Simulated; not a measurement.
# Sn2Mg4, a composed functional: a self-consistent calculation at fixed positions

Program: an electronic-structure code (development build), plane waves with its own PAW datasets. The cell is disordered. It was generated, and needn't be a real material.

## Input

Lengths are in Å, energies in eV and positions fractional. Keys for the starting density, mixing and convergence are left out.

```yaml
crystal:
  lattice:
    - [3.886342, -0.331108, -0.383614]
    - [-0.609618, 4.499301, 0.120079]
    - [-0.52133, -0.184054, 4.852372]
  atoms:
    - { symbol: Sn, position: [0.685797, 0.962794, 0.953865] }
    - { symbol: Sn, position: [0.112189, 0.110096, 0.594432] }
    - { symbol: Mg, position: [0.894225, 0.54527, 0.277389] }
    - { symbol: Mg, position: [0.298401, 0.221285, 0.146414] }
    - { symbol: Mg, position: [0.674892, 0.461765, 0.773356] }
    - { symbol: Mg, position: [0.503835, 0.829577, 0.436792] }
kpoints:
  mp_grid: { grid: [5, 4, 4], shift: [0.5, 0.5, 0.0] }
magnetization:
  spin_polarized: false
scf:
  occupations: { method: gaussian, width: 0.2097 }
  lower_state_search: "off"
hamiltonian:
  pseudopotentials: { kind: paw }
  xc:
    exchange: { pbe: { weight: 1.0, kappa: 0.505, mu: 0.1272 } }
    correlation: lyp
basis:
  ecutwfc: 420
```

## Result

- Free energy: -19502.8074 eV per cell, -3250.4679 eV per atom (its zero depends on the PAW datasets)
- Energy extrapolated to zero smearing: -19502.7890 eV per cell
- Valence electrons: 68
- k-points at the start of the run: 40
- Spin: not polarised

Electrons near each atom are the smooth valence density's integral over a sphere (radii in Å: Sn 1.40, Mg 1.40). The spheres may overlap, only waves up to 11 Å⁻¹ are summed, and the values aren't ionic charges.

| Atom | Electrons |
|---|---|
| Sn 1 | 13.12 |
| Sn 2 | 13.05 |
| Mg 3 | 9.73 |
| Mg 4 | 9.97 |
| Mg 5 | 9.88 |
| Mg 6 | 10.03 |

Long-wave Fourier components of the smooth valence density, as its integral over the cell times exp(-iG·r), in electrons:

| h k l | d, Å | Re | Im |
|---|---|---|---|
| 0 0 1 | 4.781 | -1.48 | -0.75 |
| 0 1 0 | 4.427 | 7.97 | -4.84 |
| 1 0 0 | 3.743 | -4.06 | 7.19 |
| 0 1 -1 | 3.319 | -2.80 | -8.14 |
| 1 0 -1 | 3.292 | 1.81 | 9.98 |
| 1 -1 0 | 3.237 | 7.84 | -1.57 |
| 0 1 1 | 3.182 | 3.23 | -0.87 |
| 1 -1 -1 | 2.882 | 1.02 | -6.12 |
| 1 0 1 | 2.692 | -9.99 | 4.87 |
| 1 1 0 | 2.588 | -14.7 | -13.7 |
| 1 -1 1 | 2.516 | -0.81 | 4.72 |
| 1 1 -1 | 2.453 | -7.07 | 0.09 |
| 0 0 2 | 2.390 | -1.32 | -0.10 |
| 1 0 -2 | 2.232 | 9.32 | 3.43 |

This state isn't known to be the ground state.
